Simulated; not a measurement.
# Co2Hf2I12, r2SCAN: a self-consistent calculation at fixed positions

Program: an electronic-structure code (development build), plane waves with its own PAW datasets. The cell is a known structure type with other elements put in, then strained and with its atoms displaced. It was generated, and needn't be a real material.

## Input

Lengths are in Å, energies in eV and positions fractional. Keys for the starting density, mixing and convergence are left out.

```yaml
crystal:
  lattice:
    - [3.950254, 6.707655, 0.044541]
    - [-3.87313, 2.235211, 6.563503]
    - [8.23194, -4.619267, 6.898697]
  atoms:
    - { symbol: Co, position: [0.987256, 0.986835, 0.998584], spin: 3.0 }
    - { symbol: Co, position: [0.522223, 0.51801, 0.499243], spin: 3.0 }
    - { symbol: Hf, position: [0.987907, 0.992893, 0.494905] }
    - { symbol: Hf, position: [0.486682, 0.491629, 0.998515] }
    - { symbol: I, position: [0.199048, 0.292379, 0.965719] }
    - { symbol: I, position: [0.708613, 0.773108, 0.452286] }
    - { symbol: I, position: [0.218873, 0.703856, 0.536274] }
    - { symbol: I, position: [0.694005, 0.216568, 0.036525] }
    - { symbol: I, position: [0.080287, 0.014704, 0.245545] }
    - { symbol: I, position: [0.566837, 0.497237, 0.756745] }
    - { symbol: I, position: [0.281667, 0.213551, 0.538104] }
    - { symbol: I, position: [0.782571, 0.690749, 0.035074] }
    - { symbol: I, position: [0.298483, 0.782935, 0.972427] }
    - { symbol: I, position: [0.78541, 0.291125, 0.460298] }
    - { symbol: I, position: [0.410189, 0.515, 0.251439] }
    - { symbol: I, position: [0.916529, 0.996489, 0.751995] }
kpoints:
  mp_grid: { grid: [3, 3, 2], shift: [0.5, 0.5, 0.5] }
magnetization:
  spin_polarized: true
scf:
  occupations: { method: fermi_dirac }
hamiltonian:
  pseudopotentials: { kind: paw }
  xc: r2scan
basis:
  ecutwfc: 500
```

## Result

- Free energy: -132073.8767 eV per cell, -8254.6173 eV per atom (its zero depends on the PAW datasets)
- Energy extrapolated to zero smearing: -132073.8561 eV per cell
- Valence electrons: 290
- k-points at the start of the run: 9
- Spin: collinear

Electrons near each atom are the smooth valence density's integral over a sphere (radii in Å: Co 1.39, Hf 1.40, I 1.40). The spheres may overlap, only waves up to 11 Å⁻¹ are summed, and the values aren't ionic charges. The spin moments are the program's own, from other spheres that don't overlap.

| Atom | Electrons | Spin moment, μB |
|---|---|---|
| Co 1 | 15.69 | 2.57 |
| Co 2 | 15.87 | 2.48 |
| Hf 3 | 23.57 | 0.04 |
| Hf 4 | 23.75 | 0.03 |
| I 5 | 15.13 | 0.03 |
| I 6 | 15.16 | 0.04 |
| I 7 | 15.09 | 0.05 |
| I 8 | 15.14 | 0.03 |
| I 9 | 15.07 | 0.04 |
| I 10 | 15.11 | 0.04 |
| I 11 | 15.09 | 0.04 |
| I 12 | 15.12 | 0.05 |
| I 13 | 15.14 | 0.04 |
| I 14 | 15.11 | 0.04 |
| I 15 | 15.08 | 0.06 |
| I 16 | 15.06 | 0.04 |

Long-wave Fourier components of the smooth valence density, as its integral over the cell times exp(-iG·r), in electrons:

| h k l | d, Å | Re | Im |
|---|---|---|---|
| 0 0 1 | 11.683 | 1.92 | -2.77 |
| 0 1 0 | 7.938 | -6.00 | 2.60 |
| 1 0 0 | 7.783 | -2.82 | 1.44 |
| 0 1 1 | 6.669 | -14.7 | -3.38 |
| 1 0 1 | 6.539 | -19.0 | -4.53 |
| 0 1 -1 | 6.467 | -17.2 | -2.60 |
| 1 0 -1 | 6.418 | -14.4 | -2.80 |
| 0 0 2 | 5.841 | 121 | 3.75 |
| 1 -1 0 | 5.560 | 118 | 4.81 |
| 1 1 0 | 5.555 | 117 | 0.10 |
| 1 1 1 | 5.091 | -3.75 | 5.72 |
| 1 -1 -1 | 5.037 | -1.62 | -1.72 |
| 1 -1 1 | 5.003 | -0.13 | -0.12 |
| 1 1 -1 | 4.945 | 4.52 | 5.16 |

This state isn't known to be the ground state.
